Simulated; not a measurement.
# F16Li8Cs8, PBE: a self-consistent calculation at fixed positions

Program: an electronic-structure code (development build), plane waves with its own PAW datasets. The cell is a slab in vacuum. It was generated, and needn't be a real material.

## Input

Lengths are in Å, energies in eV and positions fractional. Keys for the starting density, mixing and convergence are left out.

```yaml
crystal:
  lattice:
    - [8.578766, 0.0, 0.0]
    - [0.361629, 5.992736, 0.0]
    - [0.0, 0.0, 26.6222136]
  atoms:
    - { symbol: F, position: [0.784412, 0.007401, 0.4281801] }
    - { symbol: F, position: [0.823343, 0.516583, 0.6464034] }
    - { symbol: F, position: [0.259996, 0.486623, 0.35588777] }
    - { symbol: F, position: [0.309038, 0.024718, 0.57458829] }
    - { symbol: Li, position: [0.663795, 0.759077, 0.40521706] }
    - { symbol: Li, position: [0.704148, 0.275691, 0.62955623] }
    - { symbol: Li, position: [0.887521, 0.25283, 0.40755787] }
    - { symbol: Li, position: [0.927518, 0.750969, 0.62963722] }
    - { symbol: Li, position: [0.382918, 0.746797, 0.37263566] }
    - { symbol: Li, position: [0.426986, 0.276437, 0.59035474] }
    - { symbol: Li, position: [0.152333, 0.256394, 0.367442] }
    - { symbol: Li, position: [0.20181, 0.760548, 0.59034081] }
    - { symbol: Cs, position: [0.932956, 0.751975, 0.31992753] }
    - { symbol: Cs, position: [0.983037, 0.256896, 0.5401224] }
    - { symbol: Cs, position: [0.582961, 0.260113, 0.31928224] }
    - { symbol: Cs, position: [0.630794, 0.770951, 0.53604515] }
    - { symbol: Cs, position: [0.11063, 0.764413, 0.4589223] }
    - { symbol: Cs, position: [0.144712, 0.271539, 0.68007857] }
    - { symbol: Cs, position: [0.46435, 0.254892, 0.45988196] }
    - { symbol: Cs, position: [0.503499, 0.779433, 0.68071776] }
    - { symbol: F, position: [0.777027, 0.512326, 0.43067156] }
    - { symbol: F, position: [0.819712, 0.023503, 0.65422784] }
    - { symbol: F, position: [0.266922, 0.999287, 0.34344093] }
    - { symbol: F, position: [0.303433, 0.524865, 0.56489938] }
    - { symbol: F, position: [0.58567, 0.735918, 0.34340262] }
    - { symbol: F, position: [0.628824, 0.254, 0.56186539] }
    - { symbol: F, position: [0.937311, 0.257208, 0.34428738] }
    - { symbol: F, position: [0.986348, 0.767908, 0.56275887] }
    - { symbol: F, position: [0.443333, 0.757416, 0.43562661] }
    - { symbol: F, position: [0.491402, 0.295824, 0.65563163] }
    - { symbol: F, position: [0.110405, 0.25902, 0.43679265] }
    - { symbol: F, position: [0.147163, 0.780748, 0.6552293] }
kpoints:
  mp_grid: { grid: [2, 3, 1], shift: [0.5, 0.0, 0.0] }
magnetization:
  spin_polarized: false
scf:
  occupations: { method: fermi_dirac }
  lower_state_search: "off"
hamiltonian:
  pseudopotentials: { kind: paw }
  xc: pbe
efield:
  axis: 3
  dipole_correction: true
basis:
  ecutwfc: 420
```

## Result

- Free energy: -59980.8904 eV per cell, -1874.4028 eV per atom (its zero depends on the PAW datasets)
- Energy extrapolated to zero smearing: -59980.8904 eV per cell
- Valence electrons: 208
- k-points at the start of the run: 3
- Spin: not polarised

Electrons near each atom are the smooth valence density's integral over a sphere (radii in Å: F 0.96, Li 1.40, Cs 1.40). The spheres may overlap, only waves up to 11 Å⁻¹ are summed, and the values aren't ionic charges.

| Atom | Electrons |
|---|---|
| F 1 | 6.69 |
| F 2 | 6.71 |
| F 3 | 6.70 |
| F 4 | 6.69 |
| Li 5 | 3.94 |
| Li 6 | 3.81 |
| Li 7 | 4.24 |
| Li 8 | 4.02 |
| Li 9 | 4.03 |
| Li 10 | 4.00 |
| Li 11 | 4.28 |
| Li 12 | 4.32 |
| Cs 13 | 6.68 |
| Cs 14 | 6.70 |
| Cs 15 | 6.68 |
| Cs 16 | 6.69 |
| Cs 17 | 6.70 |
| Cs 18 | 6.68 |
| Cs 19 | 6.69 |
| Cs 20 | 6.68 |
| F 21 | 6.70 |
| F 22 | 6.68 |
| F 23 | 6.68 |
| F 24 | 6.71 |
| F 25 | 6.71 |
| F 26 | 6.71 |
| F 27 | 6.71 |
| F 28 | 6.71 |
| F 29 | 6.71 |
| F 30 | 6.70 |
| F 31 | 6.70 |
| F 32 | 6.70 |

Long-wave Fourier components of the smooth valence density, as its integral over the cell times exp(-iG·r), in electrons:

| h k l | d, Å | Re | Im |
|---|---|---|---|
| 0 0 1 | 26.622 | -151 | -0.59 |
| 0 0 2 | 13.311 | 30.2 | 0.76 |
| 0 0 3 | 8.874 | 54.0 | -0.50 |
| 1 0 0 | 8.563 | -0.04 | -0.84 |
| 1 0 1 | 8.152 | 1.62 | 0.80 |
| 1 0 -1 | 8.152 | -2.22 | 1.10 |
| 1 0 2 | 7.202 | -0.46 | -1.09 |
| 1 0 -2 | 7.202 | 1.20 | -0.72 |
| 0 0 4 | 6.656 | -53.9 | 0.10 |
| 1 0 3 | 6.162 | 1.84 | 0.10 |
| 1 0 -3 | 6.162 | -0.08 | 0.30 |
| 0 1 0 | 5.993 | -0.67 | -0.60 |
| 0 1 1 | 5.846 | 0.90 | 1.11 |
| 0 1 -1 | 5.846 | 0.77 | -0.61 |

This state isn't known to be the ground state.
